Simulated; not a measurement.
# MnN, PBE +U: a self-consistent calculation at fixed positions

Program: an electronic-structure code (development build), plane waves with its own PAW datasets. The cell is a known structure type with other elements put in, at an estimated volume. It was generated, and needn't be a real material.

## Input

Lengths are in Å, energies in eV and positions fractional. Keys for the starting density, mixing and convergence are left out.

```yaml
crystal:
  lattice:
    - [0.0, 2.08365695, 2.08365695]
    - [2.08365695, 0.0, 2.08365695]
    - [2.08365695, 2.08365695, 0.0]
  atoms:
    - { symbol: Mn, position: [0.0, 0.0, 0.0], spin: 4.0 }
    - { symbol: "N", position: [0.5, 0.5, 0.5] }
kpoints:
  mp_grid: { grid: [7, 7, 7], shift: [0.0, 0.0, 0.0] }
magnetization:
  spin_polarized: true
scf:
  occupations: { method: fermi_dirac }
hamiltonian:
  pseudopotentials: { kind: paw }
  xc: pbe
  hubbard:
    projectors: all-electron-ortho-atomic
    sites: [{ species: Mn, l: d, u_eff: 3.22 }]
basis:
  ecutwfc: 420
```

## Result

- Free energy: -4281.3933 eV per cell, -2140.6966 eV per atom (its zero depends on the PAW datasets)
- Energy extrapolated to zero smearing: -4281.3813 eV per cell
- Valence electrons: 20
- k-points at the start of the run: 20
- Spin: collinear
- Total spin moment of the cell: about 4.0 μB

Electrons near each atom are the smooth valence density's integral over a sphere (radii in Å: Mn 1.40, N 1.02). The spheres may overlap, only waves up to 11 Å⁻¹ are summed, and the values aren't ionic charges. The spin moments are the program's own, from other spheres that don't overlap.

| Atom | Electrons | Spin moment, μB |
|---|---|---|
| Mn 1 | 14.97 | 3.56 |
| N 2 | 5.01 | -0.07 |

Eigenvalues of the Hubbard occupation matrices (spin up; spin down):

- Mn 1 3d: 0.81 0.81 0.99 0.99 0.99; 0.08 0.08 0.08 0.21 0.21

Long-wave Fourier components of the smooth valence density, as its integral over the cell times exp(-iG·r), in electrons:

| h k l | d, Å | Re | Im |
|---|---|---|---|
| 0 0 1 | 2.406 | 6.10 | 0.00 |
| 0 1 0 | 2.406 | 6.10 | 0.00 |
| 1 0 0 | 2.406 | 6.10 | 0.00 |
| 1 1 1 | 2.406 | 6.10 | 0.00 |
| 0 1 1 | 2.084 | 10.1 | 0.00 |
| 1 0 1 | 2.084 | 10.1 | 0.00 |
| 1 1 0 | 2.084 | 10.1 | 0.00 |
| 0 1 -1 | 1.473 | 6.06 | 0.00 |
| 1 0 -1 | 1.473 | 6.06 | 0.00 |
| 1 1 2 | 1.473 | 6.06 | 0.00 |
| 1 -1 0 | 1.473 | 6.06 | 0.00 |
| 1 2 1 | 1.473 | 6.06 | 0.00 |
| 2 1 1 | 1.473 | 6.06 | 0.00 |
| 0 1 2 | 1.256 | 3.25 | 0.00 |

This state isn't known to be the ground state.
